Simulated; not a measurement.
# Cs4Fe2F12Na2, a composed functional: a self-consistent calculation at fixed positions

Program: an electronic-structure code (development build), plane waves with its own PAW datasets. The cell is a slab in vacuum. It was generated, and needn't be a real material.

## Input

Lengths are in Å, energies in eV and positions fractional. Keys for the starting density, mixing and convergence are left out.

```yaml
crystal:
  lattice:
    - [5.969636, 0.0, 0.0]
    - [2.875949, -5.264249, 0.0]
    - [0.0, 0.0, 21.073318]
  atoms:
    - { symbol: Cs, position: [0.483632, 0.484205, 0.143873] }
    - { symbol: Cs, position: [0.733661, 0.86654, 0.381844] }
    - { symbol: Cs, position: [0.754049, 0.832976, 0.021931] }
    - { symbol: Cs, position: [0.138012, 0.118992, 0.264962] }
    - { symbol: Fe, position: [0.153546, 0.078325, 0.091525], spin: 4.0 }
    - { symbol: Fe, position: [0.454524, 0.480057, 0.322009], spin: -4.0 }
    - { symbol: F, position: [0.299649, 0.282811, 0.030865] }
    - { symbol: F, position: [0.625707, 0.628804, 0.274756] }
    - { symbol: F, position: [0.399585, 0.005604, 0.139996] }
    - { symbol: F, position: [0.761083, 0.336175, 0.368226] }
    - { symbol: F, position: [0.987421, 0.943519, 0.13246] }
    - { symbol: F, position: [0.341825, 0.302021, 0.370905] }
    - { symbol: F, position: [0.819221, 0.277371, 0.038982] }
    - { symbol: F, position: [0.166215, 0.679569, 0.279215] }
    - { symbol: F, position: [0.953761, 0.414088, 0.132808] }
    - { symbol: F, position: [0.317179, 0.764113, 0.379989] }
    - { symbol: F, position: [0.276088, 0.829638, 0.030757] }
    - { symbol: F, position: [0.612057, 0.228854, 0.284536] }
    - { symbol: Na, position: [0.803323, 0.81347, 0.208175] }
    - { symbol: Na, position: [0.112641, 0.18223, 0.436342] }
kpoints:
  mp_grid: { grid: [4, 4, 1], shift: [0.0, 0.5, 0.0] }
magnetization:
  spin_polarized: true
scf:
  occupations: { method: cold, width: 0.0786 }
hamiltonian:
  pseudopotentials: { kind: paw }
  xc: { exchange: r2scan, correlation: pbe }
basis:
  ecutwfc: 500
```

## Result

- Free energy: -44422.7500 eV per cell, -2221.1375 eV per atom (its zero depends on the PAW datasets)
- Energy extrapolated to zero smearing: -44422.7514 eV per cell
- Valence electrons: 170
- k-points at the start of the run: 8
- Spin: collinear
- Total spin moment of the cell: about -0.3 μB

Electrons near each atom are the smooth valence density's integral over a sphere (radii in Å: Cs 1.40, Fe 1.40, F 0.96, Na 1.40). The spheres may overlap, only waves up to 11 Å⁻¹ are summed, and the values aren't ionic charges. The spin moments are the program's own, from other spheres that don't overlap.

| Atom | Electrons | Spin moment, μB |
|---|---|---|
| Cs 1 | 6.74 | 0.00 |
| Cs 2 | 6.74 | 0.00 |
| Cs 3 | 6.73 | 0.00 |
| Cs 4 | 6.75 | 0.00 |
| Fe 5 | 16.95 | 3.64 |
| Fe 6 | 18.10 | -3.53 |
| F 7 | 6.69 | 0.05 |
| F 8 | 6.79 | -0.09 |
| F 9 | 6.89 | 0.12 |
| F 10 | 6.81 | -0.08 |
| F 11 | 6.83 | 0.11 |
| F 12 | 6.84 | -0.09 |
| F 13 | 6.72 | 0.05 |
| F 14 | 6.83 | -0.11 |
| F 15 | 6.77 | 0.07 |
| F 16 | 6.78 | -0.06 |
| F 17 | 6.76 | 0.17 |
| F 18 | 7.02 | -0.18 |
| Na 19 | 8.23 | 0.00 |
| Na 20 | 8.19 | -0.01 |

Long-wave Fourier components of the smooth valence density, as the integral over the cell of the density times exp(-iG·r), in electrons:

| h k l | d, Å | Re | Im |
|---|---|---|---|
| 0 0 1 | 21.073 | 23.5 | -113 |
| 0 0 2 | 10.537 | -9.42 | -1.35 |
| 0 0 3 | 7.024 | 35.3 | -38.1 |
| 0 0 4 | 5.268 | -20.5 | -34.6 |
| 0 1 0 | 5.264 | 6.21 | -12.8 |
| 1 0 0 | 5.239 | -4.39 | -16.1 |
| 1 1 0 | 5.147 | 17.0 | -16.4 |
| 0 1 1 | 5.107 | 14.9 | 3.76 |
| 0 1 -1 | 5.107 | 23.6 | -3.00 |
| 1 0 1 | 5.084 | 7.50 | 4.63 |
| 1 0 -1 | 5.084 | 21.3 | -12.8 |
| 1 1 1 | 5.000 | -10.8 | -27.7 |
| 1 1 -1 | 5.000 | -0.76 | 4.30 |
| 0 1 2 | 4.709 | 20.0 | -37.8 |

This state isn't known to be the ground state.
